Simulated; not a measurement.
# S2CuScPd, a composed functional: a self-consistent calculation at fixed positions

Program: an electronic-structure code (development build), plane waves with its own PAW datasets. The cell is a crystal's, with a point defect. It was generated, and needn't be a real material.

## Input

Lengths are in Å, energies in eV and positions fractional. Keys for the starting density, mixing and convergence are left out.

```yaml
crystal:
  lattice:
    - [2.044977, 3.420592, -0.039025]
    - [-1.995701, 3.392143, -0.039488]
    - [0.000755, -0.074042, 6.539302]
  atoms:
    - { symbol: S, position: [0.362572, 0.328336, 0.817165] }
    - { symbol: S, position: [0.634285, 0.662528, 0.22836] }
    - { symbol: Cu, position: [0.341046, 0.320351, 0.422637] }
    - { symbol: Sc, position: [0.043194, 0.891033, 0.986115] }
    - { symbol: Pd, position: [0.748874, 0.553746, 0.666381] }
kpoints:
  mp_grid: { grid: [5, 5, 3], shift: [0.0, 0.5, 0.5] }
magnetization:
  spin_polarized: false
scf:
  occupations: { method: fermi_dirac, width: 0.0234 }
  lower_state_search: "off"
hamiltonian:
  pseudopotentials: { kind: paw }
  xc: { exchange: r2scan, correlation: pbe }
basis:
  ecutwfc: 500
```

## Result

- Free energy: -17572.6422 eV per cell, -3514.5284 eV per atom (its zero depends on the PAW datasets)
- Energy extrapolated to zero smearing: -17572.6422 eV per cell
- Valence electrons: 60
- k-points at the start of the run: 38
- Spin: not polarised

Electrons near each atom are the smooth valence density's integral over a sphere (radii in Å: S 1.32, Cu 1.40, Sc 1.40, Pd 1.40). The spheres may overlap, only waves up to 11 Å⁻¹ are summed, and the values aren't ionic charges.

| Atom | Electrons |
|---|---|
| S 1 | 5.74 |
| S 2 | 5.38 |
| Cu 3 | 18.25 |
| Sc 4 | 9.61 |
| Pd 5 | 17.44 |

Long-wave Fourier components of the smooth valence density, as its integral over the cell times exp(-iG·r), in electrons:

| h k l | d, Å | Re | Im |
|---|---|---|---|
| 0 0 1 | 6.538 | -11.8 | 6.20 |
| 1 0 0 | 3.497 | -6.06 | -1.95 |
| 0 1 0 | 3.453 | -16.7 | -5.31 |
| 1 1 0 | 3.405 | -8.01 | 3.62 |
| 0 0 2 | 3.269 | 4.07 | 4.34 |
| 1 0 -1 | 3.098 | 24.3 | -1.81 |
| 1 0 1 | 3.069 | 0.11 | 7.12 |
| 0 1 -1 | 3.069 | 20.8 | 19.4 |
| 1 1 -1 | 3.049 | 3.61 | -2.87 |
| 0 1 1 | 3.039 | 9.71 | 7.06 |
| 1 1 1 | 2.992 | 24.3 | -1.49 |
| 1 0 -2 | 2.402 | -16.2 | -7.26 |
| 0 1 -2 | 2.388 | -6.84 | -8.83 |
| 1 1 -2 | 2.386 | 21.8 | 15.7 |

This state isn't known to be the ground state.
